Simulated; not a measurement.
# Pb4Tl8Zr4S16, a composed functional: a self-consistent calculation at fixed positions

Program: an electronic-structure code (development build), plane waves with its own PAW datasets. The cell is a slab in vacuum. It was generated, and needn't be a real material.

## Input

Lengths are in Å, energies in eV and positions fractional. Keys for the starting density, mixing and convergence are left out.

```yaml
crystal:
  lattice:
    - [6.771872, 0.0, 0.0]
    - [2.536714, -8.275315, 0.0]
    - [0.0, 0.0, 23.477458]
  atoms:
    - { symbol: Pb, position: [0.811551, 0.849596, 0.10168] }
    - { symbol: Pb, position: [0.047537, 0.346959, 0.40584] }
    - { symbol: Pb, position: [0.264097, 0.951041, 0.013194] }
    - { symbol: Pb, position: [0.5064, 0.478083, 0.331364] }
    - { symbol: Tl, position: [0.841539, 0.364148, 0.091442] }
    - { symbol: Tl, position: [0.038765, 0.872471, 0.398879] }
    - { symbol: Tl, position: [0.894469, 0.123104, 0.25239] }
    - { symbol: Tl, position: [0.151252, 0.59936, 0.561155] }
    - { symbol: Tl, position: [0.235536, 0.464924, 0.017879] }
    - { symbol: Tl, position: [0.456786, 0.981134, 0.338303] }
    - { symbol: Tl, position: [0.387416, 0.229243, 0.175796] }
    - { symbol: Tl, position: [0.638599, 0.762193, 0.47954] }
    - { symbol: Zr, position: [0.9034, 0.615215, 0.248663] }
    - { symbol: Zr, position: [0.177214, 0.096275, 0.554329] }
    - { symbol: Zr, position: [0.365389, 0.709303, 0.181264] }
    - { symbol: Zr, position: [0.622937, 0.224238, 0.482547] }
    - { symbol: S, position: [0.172465, 0.754074, 0.275392] }
    - { symbol: S, position: [0.401588, 0.255866, 0.583572] }
    - { symbol: S, position: [0.618584, 0.487143, 0.20947] }
    - { symbol: S, position: [0.857334, 0.96302, 0.523539] }
    - { symbol: S, position: [0.08766, 0.541592, 0.140999] }
    - { symbol: S, position: [0.337702, 0.120817, 0.445435] }
    - { symbol: S, position: [0.675162, 0.870122, 0.214058] }
    - { symbol: S, position: [0.888575, 0.364876, 0.511045] }
    - { symbol: S, position: [0.575865, 0.159141, 0.039817] }
    - { symbol: S, position: [0.810975, 0.647414, 0.353168] }
    - { symbol: S, position: [0.143435, 0.322565, 0.285554] }
    - { symbol: S, position: [0.352569, 0.870312, 0.586978] }
    - { symbol: S, position: [0.541948, 0.65586, 0.06988] }
    - { symbol: S, position: [0.758894, 0.15245, 0.372644] }
    - { symbol: S, position: [0.052474, 0.003478, 0.144821] }
    - { symbol: S, position: [0.400804, 0.494374, 0.447314] }
kpoints:
  mp_grid: { grid: [3, 2, 1], shift: [0.5, 0.0, 0.0] }
magnetization:
  spin_polarized: false
scf:
  occupations: { method: fermi_dirac }
  lower_state_search: "off"
hamiltonian:
  pseudopotentials: { kind: paw }
  xc:
    exchange: { pbe: { weight: 1.0, kappa: 1.154, mu: 0.2738 } }
    correlation: pbe
basis:
  ecutwfc: 420
```

## Result

- Free energy: -171973.7592 eV per cell, -5374.1800 eV per atom (its zero depends on the PAW datasets)
- Energy extrapolated to zero smearing: -171973.7060 eV per cell
- Valence electrons: 304
- k-points at the start of the run: 4
- Spin: not polarised

Electrons near each atom are the smooth valence density's integral over a sphere (radii in Å: Pb 1.40, Tl 1.40, Zr 1.40, S 1.32). The spheres may overlap, only waves up to 11 Å⁻¹ are summed, and the values aren't ionic charges.

| Atom | Electrons |
|---|---|
| Pb 1 | 11.93 |
| Pb 2 | 11.99 |
| Pb 3 | 11.75 |
| Pb 4 | 11.85 |
| Tl 5 | 11.20 |
| Tl 6 | 11.22 |
| Tl 7 | 11.23 |
| Tl 8 | 11.14 |
| Tl 9 | 11.14 |
| Tl 10 | 11.21 |
| Tl 11 | 11.18 |
| Tl 12 | 11.19 |
| Zr 13 | 9.97 |
| Zr 14 | 10.23 |
| Zr 15 | 9.92 |
| Zr 16 | 9.94 |
| S 17 | 5.40 |
| S 18 | 5.33 |
| S 19 | 5.53 |
| S 20 | 5.34 |
| S 21 | 5.33 |
| S 22 | 5.49 |
| S 23 | 5.39 |
| S 24 | 5.40 |
| S 25 | 5.10 |
| S 26 | 5.34 |
| S 27 | 5.30 |
| S 28 | 5.56 |
| S 29 | 5.24 |
| S 30 | 5.34 |
| S 31 | 5.28 |
| S 32 | 5.33 |

Long-wave Fourier components of the smooth valence density, as its integral over the cell times exp(-iG·r), in electrons:

| h k l | d, Å | Re | Im |
|---|---|---|---|
| 0 0 1 | 23.477 | -45.8 | -139 |
| 0 0 2 | 11.739 | 41.8 | -24.5 |
| 0 1 0 | 8.275 | 1.24 | -3.31 |
| 0 0 3 | 7.826 | -16.9 | -12.3 |
| 0 1 1 | 7.805 | -3.23 | 18.0 |
| 0 1 -1 | 7.805 | -9.69 | 3.71 |
| 0 1 2 | 6.764 | 17.3 | -10.2 |
| 0 1 -2 | 6.764 | 1.31 | -10.3 |
| 1 0 0 | 6.474 | 2.61 | -14.1 |
| 1 0 1 | 6.242 | 13.9 | -4.07 |
| 1 0 -1 | 6.242 | -17.9 | 2.41 |
| 1 1 0 | 6.028 | -5.63 | 3.55 |
| 0 0 4 | 5.869 | 13.2 | -28.1 |
| 1 1 1 | 5.839 | 3.92 | -1.67 |

This state isn't known to be the ground state.
